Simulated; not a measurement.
# SiNiHo, r2SCAN: a self-consistent calculation at fixed positions

Program: an electronic-structure code (development build), plane waves with its own PAW datasets. The cell is a known structure type with other elements put in, at an estimated volume. It was generated, and needn't be a real material.

## Input

Lengths are in Å, energies in eV and positions fractional. Keys for the starting density, mixing and convergence are left out.

```yaml
crystal:
  lattice:
    - [0.0, 2.905766, 2.905766]
    - [2.905766, 0.0, 2.905766]
    - [2.905766, 2.905766, 0.0]
  atoms:
    - { symbol: Si, position: [0.0, 0.0, 0.0] }
    - { symbol: Ni, position: [0.25, 0.25, 0.25] }
    - { symbol: Ho, position: [0.5, 0.5, 0.5] }
kpoints:
  mp_grid: { grid: [5, 5, 5], shift: [0.0, 0.0, 0.0] }
magnetization:
  spin_polarized: false
scf:
  occupations: { method: gaussian, width: 0.0645 }
  lower_state_search: "off"
hamiltonian:
  pseudopotentials: { kind: paw }
  xc: r2scan
basis:
  ecutwfc: 500
```

## Result

- Free energy: -17813.1646 eV per cell, -5937.7215 eV per atom (its zero depends on the PAW datasets)
- Energy extrapolated to zero smearing: -17813.1457 eV per cell
- Valence electrons: 43
- k-points at the start of the run: 10
- Spin: not polarised

Electrons near each atom are the smooth valence density's integral over a sphere (radii in Å: Si 1.40, Ni 1.38, Ho 1.40). The spheres may overlap, only waves up to 11 Å⁻¹ are summed, and the values aren't ionic charges.

| Atom | Electrons |
|---|---|
| Si 1 | 3.46 |
| Ni 2 | 18.11 |
| Ho 3 | 19.25 |

Long-wave Fourier components of the smooth valence density, as the integral over the cell of the density times exp(-iG·r), in electrons:

| h k l | d, Å | Re | Im |
|---|---|---|---|
| 0 0 1 | 3.355 | -13.1 | -14.4 |
| 0 1 0 | 3.355 | -13.1 | -14.4 |
| 1 0 0 | 3.355 | -13.1 | -14.4 |
| 1 1 1 | 3.355 | -13.1 | 14.4 |
| 0 1 1 | 2.906 | 0.77 | 0.00 |
| 1 0 1 | 2.906 | 0.77 | 0.00 |
| 1 1 0 | 2.906 | 0.77 | 0.00 |
| 0 1 -1 | 2.055 | 20.3 | 0.00 |
| 1 0 -1 | 2.055 | 20.3 | 0.00 |
| 1 1 2 | 2.055 | 20.3 | 0.00 |
| 1 2 1 | 2.055 | 20.3 | 0.00 |
| 1 -1 0 | 2.055 | 20.3 | 0.00 |
| 2 1 1 | 2.055 | 20.3 | 0.00 |
| 0 1 2 | 1.752 | -7.97 | 9.20 |

A later search on this cell and these settings reached a state 25 meV per atom lower, so the state above isn't the ground state. Spin polarisation was switched off, and a magnetic state may lie much lower.
